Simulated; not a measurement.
# CH3, a composed functional: a self-consistent calculation at fixed positions

Program: an electronic-structure code (development build), plane waves with its own PAW datasets. The system is an isolated atom, molecule or cluster in a periodic box.

## Input

Lengths are in Å, energies in eV and positions fractional. Keys for the starting density, mixing and convergence are left out.

```yaml
crystal:
  lattice:
    - [8.789143, 0.0, 0.0]
    - [0.0, 9.130545, 0.0]
    - [0.0, 0.0, 9.059875]
  atoms:
    - { symbol: C, position: [0.520705296, 0.504297647, 0.525483993], spin: 1.0 }
    - { symbol: H, position: [0.433766602, 0.590090146, 0.515272962] }
    - { symbol: H, position: [0.476214268, 0.409909854, 0.580582807] }
    - { symbol: H, position: [0.566233398, 0.482000298, 0.419417193] }
kpoints:
  mp_grid: { grid: [1, 1, 1], shift: [0.0, 0.0, 0.0] }
magnetization:
  spin_polarized: true
scf:
  occupations: { method: fermi_dirac, width: 0.0109 }
hamiltonian:
  pseudopotentials: { kind: paw }
  xc: { exchange: r2scan, correlation: pbe }
basis:
  ecutwfc: 500
```

## Result

- Free energy: -298.5314 eV per cell, -74.6328 eV per atom (its zero depends on the PAW datasets)
- Energy extrapolated to zero smearing: -298.5314 eV per cell
- Valence electrons: 7
- k-points at the start of the run: 1
- Spin: collinear
- Total spin moment of the cell: about 1.0 μB

Electrons near each atom are the smooth valence density's integral over a sphere (radii in Å: C 1.06, H 0.66). The spheres may overlap, only waves up to 11 Å⁻¹ are summed, and the values aren't ionic charges. The spin moments are the program's own, from other spheres that don't overlap.

| Atom | Electrons | Spin moment, μB |
|---|---|---|
| C 1 | 4.24 | 0.17 |
| H 2 | 0.87 | 0.00 |
| H 3 | 0.90 | 0.00 |
| H 4 | 0.91 | 0.00 |

Long-wave Fourier components of the smooth valence density, as its integral over the cell times exp(-iG·r), in electrons:

| h k l | d, Å | Re | Im |
|---|---|---|---|
| 0 1 0 | 9.130 | -6.34 | 0.02 |
| 0 0 1 | 9.060 | -6.34 | 0.73 |
| 1 0 0 | 8.789 | -6.39 | 0.40 |
| 0 1 1 | 6.431 | 5.85 | -0.69 |
| 0 1 -1 | 6.431 | 5.64 | 0.54 |
| 1 1 0 | 6.332 | 5.93 | -0.42 |
| 1 -1 0 | 6.332 | 5.66 | -0.44 |
| 1 0 1 | 6.308 | 5.96 | -1.03 |
| 1 0 -1 | 6.308 | 5.63 | 0.36 |
| 1 1 1 | 5.190 | -5.64 | 0.97 |
| 1 1 -1 | 5.190 | -5.14 | -0.15 |
| 1 -1 1 | 5.190 | -5.17 | 0.94 |
| 1 -1 -1 | 5.190 | -5.08 | -0.29 |
| 0 2 0 | 4.565 | 4.72 | -0.01 |

This state isn't known to be the ground state.
